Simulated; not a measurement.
# O2, RPBE with spin-orbit coupling: a self-consistent calculation at fixed positions

Program: an electronic-structure code (development build), plane waves with its own PAW datasets. The cell matches entry 2106877 of the Crystallography Open Database, at 0.992 times its volume per atom.

## Input

Lengths are in Å, energies in eV and positions fractional. Keys for the starting density, mixing and convergence are left out.

```yaml
crystal:
  lattice:
    - [0.0, 1.47434366, 3.33578544]
    - [2.10183853, 0.0, 3.33578544]
    - [2.10183853, 1.47434366, 0.0]
  atoms:
    - { symbol: O, position: [0.0871, 0.0871, 0.9129] }
    - { symbol: O, position: [0.9129, 0.9129, 0.0871] }
kpoints:
  mp_grid: { grid: [8, 8, 8], shift: [0.5, 0.0, 0.5] }
magnetization:
  noncollinear: true
  spin_orbit: true
scf:
  occupations: { method: fermi_dirac }
hamiltonian:
  pseudopotentials: { kind: paw_fr }
  xc: rpbe
basis:
  ecutwfc: 420
```

## Result

- Free energy: -1133.0913 eV per cell, -566.5456 eV per atom (its zero depends on the PAW datasets)
- Energy extrapolated to zero smearing: -1133.0697 eV per cell
- Valence electrons: 12
- k-points at the start of the run: 90
- Spin: spinor wavefunctions, with every site's spin moment under 0.01 μB

Electrons near each atom are the smooth valence density's integral over a sphere (radii in Å: O 0.95). The spheres may overlap, only waves up to 11 Å⁻¹ are summed, and the values aren't ionic charges.

| Atom | Electrons |
|---|---|
| O 1 | 6.08 |
| O 2 | 6.08 |

Long-wave Fourier components of the smooth valence density, as its integral over the cell times exp(-iG·r), in electrons:

| h k l | d, Å | Re | Im |
|---|---|---|---|
| 1 1 0 | 3.336 | 3.93 | 0.00 |
| 1 0 0 | 2.270 | 5.69 | 0.00 |
| 0 0 1 | 2.270 | 5.69 | 0.00 |
| 0 1 0 | 2.270 | 5.69 | 0.00 |
| 1 1 1 | 2.270 | 5.69 | 0.00 |
| 0 1 1 | 2.102 | 6.12 | 0.00 |
| 1 0 -1 | 1.778 | 2.19 | 0.00 |
| 1 2 1 | 1.778 | 2.19 | 0.00 |
| 2 2 0 | 1.668 | -2.87 | 0.00 |
| 1 1 -1 | 1.636 | -0.42 | 0.00 |
| 2 1 0 | 1.636 | -0.42 | 0.00 |
| 1 2 0 | 1.636 | -0.42 | 0.00 |
| 2 2 1 | 1.636 | -0.42 | 0.00 |
| 1 0 1 | 1.474 | 3.41 | 0.00 |

A later search on this cell and these settings reached a lower state, so the state above isn't the ground state.
